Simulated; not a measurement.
# Tb2Mn2Ge2, r2SCAN: a self-consistent calculation at fixed positions

Program: an electronic-structure code (development build), plane waves with its own PAW datasets. The cell is a known structure type with other elements put in, at an estimated volume. It was generated, and needn't be a real material.

## Input

Lengths are in Å, energies in eV and positions fractional. Keys for the starting density, mixing and convergence are left out.

```yaml
crystal:
  lattice:
    - [4.095384, 0.0, 0.0]
    - [0.0, 4.095384, 0.0]
    - [0.0, 0.0, 7.289314]
  atoms:
    - { symbol: Tb, position: [0.0, 0.5, 0.666] }
    - { symbol: Tb, position: [0.5, 0.0, 0.334] }
    - { symbol: Mn, position: [0.0, 0.0, 0.0] }
    - { symbol: Mn, position: [0.5, 0.5, 0.0] }
    - { symbol: Ge, position: [0.0, 0.5, 0.216] }
    - { symbol: Ge, position: [0.5, 0.0, 0.784] }
kpoints:
  mp_grid: { grid: [5, 5, 3], shift: [0.0, 0.0, 0.5] }
magnetization:
  spin_polarized: false
scf:
  occupations: { method: fermi_dirac }
  lower_state_search: "off"
hamiltonian:
  pseudopotentials: { kind: paw }
  xc: r2scan
basis:
  ecutwfc: 500
```

## Result

- Free energy: -36316.1785 eV per cell, -6052.6964 eV per atom (its zero depends on the PAW datasets)
- Energy extrapolated to zero smearing: -36315.8933 eV per cell
- Valence electrons: 96
- k-points at the start of the run: 12
- Spin: not polarised

Electrons near each atom are the smooth valence density's integral over a sphere (radii in Å: Tb 1.40, Mn 1.40, Ge 1.40). The spheres may overlap, only waves up to 11 Å⁻¹ are summed, and the values aren't ionic charges.

| Atom | Electrons |
|---|---|
| Tb 1 | 16.81 |
| Tb 2 | 16.81 |
| Mn 3 | 14.48 |
| Mn 4 | 14.48 |
| Ge 5 | 13.18 |
| Ge 6 | 13.18 |

Long-wave Fourier components of the smooth valence density, as the integral over the cell of the density times exp(-iG·r), in electrons:

| h k l | d, Å | Re | Im |
|---|---|---|---|
| 0 0 1 | 7.289 | 16.4 | 0.00 |
| 0 0 2 | 3.645 | -9.66 | 0.00 |
| 0 1 1 | 3.571 | 0.00 | -1.75 |
| 0 1 -1 | 3.571 | 0.00 | 1.75 |
| 1 0 1 | 3.571 | 0.00 | 1.75 |
| 1 0 -1 | 3.571 | 0.00 | -1.75 |
| 1 1 0 | 2.896 | -21.3 | 0.00 |
| 1 -1 0 | 2.896 | -21.3 | 0.00 |
| 0 1 2 | 2.723 | 0.00 | 26.1 |
| 0 1 -2 | 2.723 | 0.00 | -26.1 |
| 1 0 2 | 2.723 | 0.00 | -26.1 |
| 1 0 -2 | 2.723 | 0.00 | 26.1 |
| 1 1 1 | 2.691 | 26.2 | 0.00 |
| 1 1 -1 | 2.691 | 26.2 | 0.00 |

A later search on this cell and these settings reached a state 162 meV per atom lower, so the state above isn't the ground state. Spin polarisation was switched off, and a magnetic state may lie much lower.
